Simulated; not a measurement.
# In4As4Ca2, r2SCAN: a self-consistent calculation at fixed positions

Program: an electronic-structure code (development build), plane waves with its own PAW datasets. The cell is strained, with displaced atoms. It was generated, and needn't be a real material.

## Input

Lengths are in Å, energies in eV and positions fractional. Keys for the starting density, mixing and convergence are left out.

```yaml
crystal:
  lattice:
    - [4.041344, 0.131129, -0.028667]
    - [-1.907111, 3.556639, 0.028752]
    - [-0.122498, 0.071147, 17.748511]
  atoms:
    - { symbol: In, position: [0.321249, 0.567547, 0.177304] }
    - { symbol: In, position: [0.684129, 0.368468, 0.666178] }
    - { symbol: In, position: [0.266115, 0.667481, 0.323746] }
    - { symbol: In, position: [0.626355, 0.364938, 0.831683] }
    - { symbol: As, position: [0.263079, 0.628712, 0.607501] }
    - { symbol: As, position: [0.664906, 0.316208, 0.11108] }
    - { symbol: As, position: [0.275246, 0.700696, 0.890967] }
    - { symbol: As, position: [0.611534, 0.304541, 0.39889] }
    - { symbol: Ca, position: [0.067265, 0.078334, 0.995765] }
    - { symbol: Ca, position: [0.052132, 0.048372, 0.509616] }
kpoints:
  mp_grid: { grid: [5, 5, 1], shift: [0.0, 0.0, 0.0] }
magnetization:
  spin_polarized: false
scf:
  occupations: { method: fermi_dirac }
  lower_state_search: "off"
hamiltonian:
  pseudopotentials: { kind: paw }
  xc: r2scan
basis:
  ecutwfc: 500
```

## Result

- Free energy: -45554.7488 eV per cell, -4555.4749 eV per atom (its zero depends on the PAW datasets)
- Energy extrapolated to zero smearing: -45554.7397 eV per cell
- Valence electrons: 132
- k-points at the start of the run: 13
- Spin: not polarised

Electrons near each atom are the smooth valence density's integral over a sphere (radii in Å: In 1.40, As 1.40, Ca 1.40). The spheres may overlap, only waves up to 11 Å⁻¹ are summed, and the values aren't ionic charges.

| Atom | Electrons |
|---|---|
| In 1 | 11.60 |
| In 2 | 11.60 |
| In 3 | 11.48 |
| In 4 | 11.54 |
| As 5 | 14.43 |
| As 6 | 14.29 |
| As 7 | 14.33 |
| As 8 | 14.18 |
| Ca 9 | 8.43 |
| Ca 10 | 8.49 |

Long-wave Fourier components of the smooth valence density, as its integral over the cell times exp(-iG·r), in electrons:

| h k l | d, Å | Re | Im |
|---|---|---|---|
| 0 0 1 | 17.747 | -0.89 | 0.44 |
| 0 0 2 | 8.873 | 3.97 | -1.02 |
| 0 0 3 | 5.916 | -2.49 | 5.55 |
| 0 0 4 | 4.437 | -44.7 | 1.15 |
| 1 0 0 | 3.623 | -19.7 | -12.6 |
| 0 1 0 | 3.616 | -32.0 | -8.82 |
| 1 0 -1 | 3.556 | 1.22 | -2.79 |
| 0 1 1 | 3.550 | -2.41 | -0.72 |
| 0 0 5 | 3.549 | 1.70 | -1.99 |
| 1 0 1 | 3.544 | -2.89 | 4.13 |
| 0 1 -1 | 3.538 | 4.58 | 0.28 |
| 1 -1 0 | 3.432 | -25.9 | -8.61 |
| 1 -1 -1 | 3.380 | -4.88 | 1.97 |
| 1 0 -2 | 3.365 | 10.2 | 0.97 |

This state isn't known to be the ground state.
